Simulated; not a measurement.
# O8Co2Na4, a composed functional: a self-consistent calculation at fixed positions

Program: an electronic-structure code (development build), plane waves with its own PAW datasets. The cell is a known structure type with other elements put in, at an estimated volume. It was generated, and needn't be a real material.

## Input

Lengths are in Å, energies in eV and positions fractional. Keys for the starting density, mixing and convergence are left out.

```yaml
crystal:
  lattice:
    - [0.0, 4.502489, 4.502489]
    - [4.502489, 0.0, 4.502489]
    - [4.502489, 4.502489, 0.0]
  atoms:
    - { symbol: O, position: [0.26271, 0.26271, 0.26271], spin: 0.0 }
    - { symbol: O, position: [0.28813, 0.73729, 0.73729], spin: 0.0 }
    - { symbol: O, position: [0.26271, 0.26271, 0.71187], spin: 0.0 }
    - { symbol: O, position: [0.73729, 0.28813, 0.73729], spin: 0.0 }
    - { symbol: O, position: [0.71187, 0.26271, 0.26271], spin: 0.0 }
    - { symbol: O, position: [0.73729, 0.73729, 0.73729], spin: 0.0 }
    - { symbol: O, position: [0.26271, 0.71187, 0.26271], spin: 0.0 }
    - { symbol: O, position: [0.73729, 0.73729, 0.28813], spin: 0.0 }
    - { symbol: Co, position: [0.375, 0.375, 0.375], spin: 3.0 }
    - { symbol: Co, position: [0.625, 0.625, 0.625], spin: 3.0 }
    - { symbol: Na, position: [0.0, 0.0, 0.0], spin: 0.0 }
    - { symbol: Na, position: [0.5, 0.0, 0.0], spin: 0.0 }
    - { symbol: Na, position: [0.0, 0.0, 0.5], spin: 0.0 }
    - { symbol: Na, position: [0.0, 0.5, 0.0], spin: 0.0 }
kpoints:
  mp_grid: { grid: [4, 4, 4], shift: [0.0, 0.0, 0.0] }
magnetization:
  spin_polarized: true
scf:
  occupations: { method: gaussian, width: 0.0138 }
hamiltonian:
  pseudopotentials: { kind: paw }
  xc: { exchange: { b88: 0.2, rpbe: 0.8 }, correlation: lda }
basis:
  ecutwfc: 420
```

## Result

- Free energy: -20935.4096 eV per cell, -1495.3864 eV per atom (its zero depends on the PAW datasets)
- Energy extrapolated to zero smearing: -20935.4096 eV per cell
- Valence electrons: 118
- k-points at the start of the run: 8
- Spin: collinear
- Total spin moment of the cell: about 2.0 μB

Electrons near each atom are the smooth valence density's integral over a sphere (radii in Å: O 0.95, Co 1.39, Na 1.40). The spheres may overlap, only waves up to 11 Å⁻¹ are summed, and the values aren't ionic charges. The spin moments are the program's own, from other spheres that don't overlap.

| Atom | Electrons | Spin moment, μB |
|---|---|---|
| O 1 | 5.57 | 0.13 |
| O 2 | 5.57 | 0.13 |
| O 3 | 5.57 | 0.13 |
| O 4 | 5.57 | 0.13 |
| O 5 | 5.57 | 0.13 |
| O 6 | 5.57 | 0.13 |
| O 7 | 5.57 | 0.13 |
| O 8 | 5.57 | 0.13 |
| Co 9 | 18.23 | 0.36 |
| Co 10 | 18.23 | 0.36 |
| Na 11 | 8.40 | 0.00 |
| Na 12 | 8.40 | 0.00 |
| Na 13 | 8.40 | 0.00 |
| Na 14 | 8.40 | 0.00 |

Long-wave Fourier components of the smooth valence density, as its integral over the cell times exp(-iG·r), in electrons:

| h k l | d, Å | Re | Im |
|---|---|---|---|
| 0 0 1 | 5.199 | -10.7 | 0.00 |
| 0 1 0 | 5.199 | -10.7 | 0.00 |
| 1 0 0 | 5.199 | -10.7 | 0.00 |
| 1 1 1 | 5.199 | 10.7 | 0.00 |
| 1 2 1 | 3.184 | -25.9 | 0.00 |
| 2 1 1 | 3.184 | -25.9 | 0.00 |
| 0 1 -1 | 3.184 | 25.9 | 0.00 |
| 1 0 -1 | 3.184 | 25.9 | 0.00 |
| 1 1 2 | 3.184 | -25.9 | 0.00 |
| 1 -1 0 | 3.184 | 25.9 | 0.00 |
| 0 1 2 | 2.715 | 30.7 | 0.00 |
| 0 2 1 | 2.715 | 30.7 | 0.00 |
| 1 0 2 | 2.715 | 30.7 | 0.00 |
| 1 1 -1 | 2.715 | -30.7 | 0.00 |

This state isn't known to be the ground state.
